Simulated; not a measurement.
# HgSe4Cd, PBEsol: a self-consistent calculation at fixed positions

Program: an electronic-structure code (development build), plane waves with its own PAW datasets. The cell is a crystal's, with a point defect. It was generated, and needn't be a real material.

## Input

Lengths are in Å, energies in eV and positions fractional. Keys for the starting density, mixing and convergence are left out.

```yaml
crystal:
  lattice:
    - [0.196955, -0.039447, 4.559871]
    - [6.385176, -5.954714, 2.593318]
    - [6.422897, 6.18939, -2.071136]
  atoms:
    - { symbol: Hg, position: [0.968413, 0.010575, 0.008105] }
    - { symbol: Se, position: [0.447234, 0.003446, 0.299411] }
    - { symbol: Cd, position: [0.557107, 0.284249, 0.968109] }
    - { symbol: Se, position: [0.125072, 0.98411, 0.723465] }
    - { symbol: Se, position: [0.846732, 0.728029, 0.027905] }
    - { symbol: Se, position: [0.748623, 0.481039, 0.502338] }
kpoints:
  mp_grid: { grid: [4, 2, 2], shift: [0.5, 0.0, 0.0] }
magnetization:
  spin_polarized: false
scf:
  occupations: { method: fermi_dirac }
  lower_state_search: "off"
hamiltonian:
  pseudopotentials: { kind: paw }
  xc: pbesol
total_charge: -1
basis:
  ecutwfc: 420
```

## Result

- Free energy: -43538.9343 eV per cell, -7256.4891 eV per atom (its zero depends on the PAW datasets)
- Energy extrapolated to zero smearing: -43538.6287 eV per cell
- Valence electrons: 105
- k-points at the start of the run: 8
- Spin: not polarised

Electrons near each atom are the smooth valence density's integral over a sphere (radii in Å: Hg 1.40, Se 1.40, Cd 1.40). The spheres may overlap, only waves up to 11 Å⁻¹ are summed, and the values aren't ionic charges.

| Atom | Electrons |
|---|---|
| Hg 1 | 18.50 |
| Se 2 | 14.56 |
| Cd 3 | 18.64 |
| Se 4 | 14.60 |
| Se 5 | 14.61 |
| Se 6 | 14.54 |

Long-wave Fourier components of the smooth valence density, as its integral over the cell times exp(-iG·r), in electrons:

| h k l | d, Å | Re | Im |
|---|---|---|---|
| 0 0 1 | 8.956 | 29.8 | 0.87 |
| 0 1 0 | 8.615 | 27.8 | -5.15 |
| 0 1 1 | 6.383 | 23.9 | -3.70 |
| 0 1 -1 | 6.048 | 15.2 | -1.51 |
| 0 0 2 | 4.478 | 33.1 | 3.19 |
| 1 1 0 | 4.403 | 12.1 | -3.68 |
| 0 2 0 | 4.308 | 26.6 | 6.04 |
| 1 1 -1 | 4.284 | 10.1 | 11.9 |
| 1 0 0 | 4.229 | 4.37 | 18.9 |
| 1 0 -1 | 4.174 | 4.32 | -6.66 |
| 0 1 2 | 4.064 | -13.8 | -4.49 |
| 0 2 1 | 3.966 | -34.0 | -3.45 |
| 0 1 -2 | 3.889 | -34.6 | -7.16 |
| 0 2 -1 | 3.803 | -23.6 | -1.23 |

This state isn't known to be the ground state.
